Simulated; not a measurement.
# LaIn3Zn, a composed functional: a self-consistent calculation at fixed positions

Program: an electronic-structure code (development build), plane waves with its own PAW datasets. The cell is a known structure type with other elements put in, at an estimated volume. It was generated, and needn't be a real material.

## Input

Lengths are in Å, energies in eV and positions fractional. Keys for the starting density, mixing and convergence are left out.

```yaml
crystal:
  lattice:
    - [0.0, 4.670332, 0.0]
    - [4.670332, 0.0, 0.0]
    - [2.335166, 2.335166, -6.28869]
  atoms:
    - { symbol: La, position: [0.0, 0.0, 0.0] }
    - { symbol: In, position: [0.6108, 0.6108, 0.7784] }
    - { symbol: In, position: [0.3892, 0.3892, 0.2216] }
    - { symbol: In, position: [0.75, 0.25, 0.5] }
    - { symbol: Zn, position: [0.25, 0.75, 0.5] }
kpoints:
  mp_grid: { grid: [4, 4, 3], shift: [0.5, 0.5, 0.0] }
magnetization:
  spin_polarized: false
scf:
  occupations: { method: fermi_dirac }
  lower_state_search: "off"
hamiltonian:
  pseudopotentials: { kind: paw }
  xc:
    exchange: { pbe: { weight: 1.0, kappa: 1.12, mu: 0.1676 } }
    correlation: lda
basis:
  ecutwfc: 420
```

## Result

- Free energy: -26436.4617 eV per cell, -5287.2923 eV per atom (its zero depends on the PAW datasets)
- Energy extrapolated to zero smearing: -26436.4097 eV per cell
- Valence electrons: 62
- k-points at the start of the run: 16
- Spin: not polarised

Electrons near each atom are the smooth valence density's integral over a sphere (radii in Å: La 1.40, In 1.40, Zn 1.40). The spheres may overlap, only waves up to 11 Å⁻¹ are summed, and the values aren't ionic charges.

| Atom | Electrons |
|---|---|
| La 1 | 8.15 |
| In 2 | 11.56 |
| In 3 | 11.56 |
| In 4 | 11.48 |
| Zn 5 | 11.07 |

Long-wave Fourier components of the smooth valence density, as its integral over the cell times exp(-iG·r), in electrons:

| h k l | d, Å | Re | Im |
|---|---|---|---|
| 0 0 1 | 6.289 | -9.77 | 0.00 |
| 0 1 0 | 4.378 | -8.67 | 0.18 |
| 0 1 1 | 4.378 | -8.67 | -0.18 |
| 1 0 0 | 4.378 | -8.67 | -0.18 |
| 1 0 1 | 4.378 | -8.67 | 0.18 |
| 1 1 1 | 3.302 | 3.82 | 0.00 |
| 1 -1 0 | 3.302 | 3.84 | 0.00 |
| 0 0 2 | 3.144 | 5.99 | 0.00 |
| 0 1 2 | 3.120 | 12.0 | 0.77 |
| 0 1 -1 | 3.120 | 12.0 | -0.78 |
| 1 0 2 | 3.120 | 12.0 | -0.77 |
| 1 0 -1 | 3.120 | 12.0 | 0.78 |
| 1 1 0 | 2.924 | 22.1 | 0.00 |
| 1 1 2 | 2.924 | 22.1 | 0.00 |

This state isn't known to be the ground state.
